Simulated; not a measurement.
# Cl4N4Ti4, r2SCAN: a self-consistent calculation at fixed positions

Program: an electronic-structure code (development build), plane waves with its own PAW datasets. The cell is a slab in vacuum. It was generated, and needn't be a real material.

## Input

Lengths are in Å, energies in eV and positions fractional. Keys for the starting density, mixing and convergence are left out.

```yaml
crystal:
  lattice:
    - [5.042146, 0.0, 0.0]
    - [-0.053484, -7.668118, 0.0]
    - [0.0, 0.0, 20.26485796]
  atoms:
    - { symbol: Cl, position: [0.696333, 0.668899, 0.47013826] }
    - { symbol: Cl, position: [0.308491, 0.678794, 0.5921187] }
    - { symbol: Cl, position: [0.209559, 0.334404, 0.46853726] }
    - { symbol: Cl, position: [0.810991, 0.342629, 0.58903842] }
    - { symbol: "N", position: [0.700638, 0.060719, 0.46751023] }
    - { symbol: "N", position: [0.304052, 0.058795, 0.59227247] }
    - { symbol: "N", position: [0.203813, 0.95924, 0.46648895] }
    - { symbol: "N", position: [0.798581, 0.957077, 0.5903771] }
    - { symbol: Ti, position: [0.89655, 0.903561, 0.40772753] }
    - { symbol: Ti, position: [0.502005, 0.902083, 0.52902466] }
    - { symbol: Ti, position: [0.406295, 0.10029, 0.40776289] }
    - { symbol: Ti, position: [0.017322, 0.105343, 0.52931164] }
kpoints:
  mp_grid: { grid: [4, 3, 1], shift: [0.5, 0.0, 0.0] }
magnetization:
  spin_polarized: false
scf:
  occupations: { method: fermi_dirac }
hamiltonian:
  pseudopotentials: { kind: paw }
  xc: r2scan
basis:
  ecutwfc: 500
efield:
  axis: 3
  dipole_correction: true
```

## Result

- Free energy: -15897.0299 eV per cell, -1324.7525 eV per atom (its zero depends on the PAW datasets)
- Energy extrapolated to zero smearing: -15896.8474 eV per cell
- Valence electrons: 96
- k-points at the start of the run: 6
- Spin: not polarised

Electrons near each atom are the smooth valence density's integral over a sphere (radii in Å: Cl 1.28, N 1.02, Ti 1.40). The spheres may overlap, only waves up to 11 Å⁻¹ are summed, and the values aren't ionic charges.

| Atom | Electrons |
|---|---|
| Cl 1 | 6.26 |
| Cl 2 | 6.14 |
| Cl 3 | 6.28 |
| Cl 4 | 6.12 |
| N 5 | 5.02 |
| N 6 | 4.52 |
| N 7 | 5.10 |
| N 8 | 4.52 |
| Ti 9 | 11.07 |
| Ti 10 | 11.67 |
| Ti 11 | 11.28 |
| Ti 12 | 11.72 |

Long-wave Fourier components of the smooth valence density, as its integral over the cell times exp(-iG·r), in electrons:

| h k l | d, Å | Re | Im |
|---|---|---|---|
| 0 0 1 | 20.265 | -86.2 | -0.25 |
| 0 0 2 | 10.132 | 60.7 | 0.39 |
| 0 1 0 | 7.668 | 40.5 | -1.17 |
| 0 1 1 | 7.172 | -36.6 | -4.46 |
| 0 1 -1 | 7.172 | -36.1 | 6.74 |
| 0 0 3 | 6.755 | -29.3 | -0.56 |
| 0 1 2 | 6.114 | 25.9 | 7.19 |
| 0 1 -2 | 6.114 | 25.3 | -9.26 |
| 0 1 3 | 5.069 | -12.5 | -5.80 |
| 0 1 -3 | 5.069 | -11.9 | 7.41 |
| 0 0 4 | 5.066 | 2.35 | 0.82 |
| 1 0 0 | 5.042 | -1.00 | -0.57 |
| 1 0 1 | 4.893 | 1.32 | 0.74 |
| 1 0 -1 | 4.893 | 0.45 | 0.34 |

This state isn't known to be the ground state.
